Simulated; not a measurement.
# TmCu5, r2SCAN: a self-consistent calculation at fixed positions

Program: an electronic-structure code (development build), plane waves with its own PAW datasets. The cell is a slab in vacuum. It was generated, and needn't be a real material.

## Input

Lengths are in Å, energies in eV and positions fractional. Keys for the starting density, mixing and convergence are left out.

```yaml
crystal:
  lattice:
    - [4.875812, 0.0, 0.0]
    - [2.456722, 4.12564, 0.0]
    - [0.0, 0.0, 19.35222242]
  atoms:
    - { symbol: Tm, position: [0.196915, 0.188749, 0.5196183] }
    - { symbol: Cu, position: [0.674652, 0.716608, 0.43922604] }
    - { symbol: Cu, position: [0.826348, 0.857643, 0.54321197] }
    - { symbol: Cu, position: [0.665608, 0.196474, 0.44200576] }
    - { symbol: Cu, position: [0.167516, 0.681494, 0.44578115] }
    - { symbol: Cu, position: [0.493536, 0.518398, 0.56077396] }
kpoints:
  mp_grid: { grid: [4, 4, 1], shift: [0.5, 0.5, 0.0] }
magnetization:
  spin_polarized: false
scf:
  occupations: { method: fermi_dirac }
  lower_state_search: standard
hamiltonian:
  pseudopotentials: { kind: paw }
  xc: r2scan
efield:
  axis: 3
  dipole_correction: true
basis:
  ecutwfc: 500
```

## Result

- Free energy: -46074.6936 eV per cell, -7679.1156 eV per atom (its zero depends on the PAW datasets)
- Energy extrapolated to zero smearing: -46074.5046 eV per cell
- Valence electrons: 118
- k-points at the start of the run: 8
- Spin: not polarised

Electrons near each atom are the smooth valence density's integral over a sphere (radii in Å: Tm 1.40, Cu 1.40). The spheres may overlap, only waves up to 11 Å⁻¹ are summed, and the values aren't ionic charges.

| Atom | Electrons |
|---|---|
| Tm 1 | 21.00 |
| Cu 2 | 18.72 |
| Cu 3 | 18.66 |
| Cu 4 | 18.77 |
| Cu 5 | 18.78 |
| Cu 6 | 18.41 |

Long-wave Fourier components of the smooth valence density, as its integral over the cell times exp(-iG·r), in electrons:

| h k l | d, Å | Re | Im |
|---|---|---|---|
| 0 0 1 | 19.352 | -111 | -5.18 |
| 0 0 2 | 9.676 | 91.7 | 9.03 |
| 0 0 3 | 6.451 | -63.7 | -10.6 |
| 0 0 4 | 4.838 | 32.1 | 9.31 |
| 1 1 0 | 4.206 | 3.35 | 17.3 |
| 1 0 0 | 4.189 | -10.5 | 11.0 |
| 0 1 0 | 4.126 | -3.97 | 13.1 |
| 1 1 1 | 4.110 | 0.71 | -15.6 |
| 1 1 -1 | 4.110 | -5.11 | -16.4 |
| 1 0 1 | 4.095 | 13.1 | -9.82 |
| 1 0 -1 | 4.095 | 4.87 | -9.19 |
| 0 1 1 | 4.035 | 6.25 | -12.5 |
| 0 1 -1 | 4.035 | -0.35 | -10.8 |
| 0 0 5 | 3.870 | -1.55 | -5.43 |

This state isn't known to be the ground state.
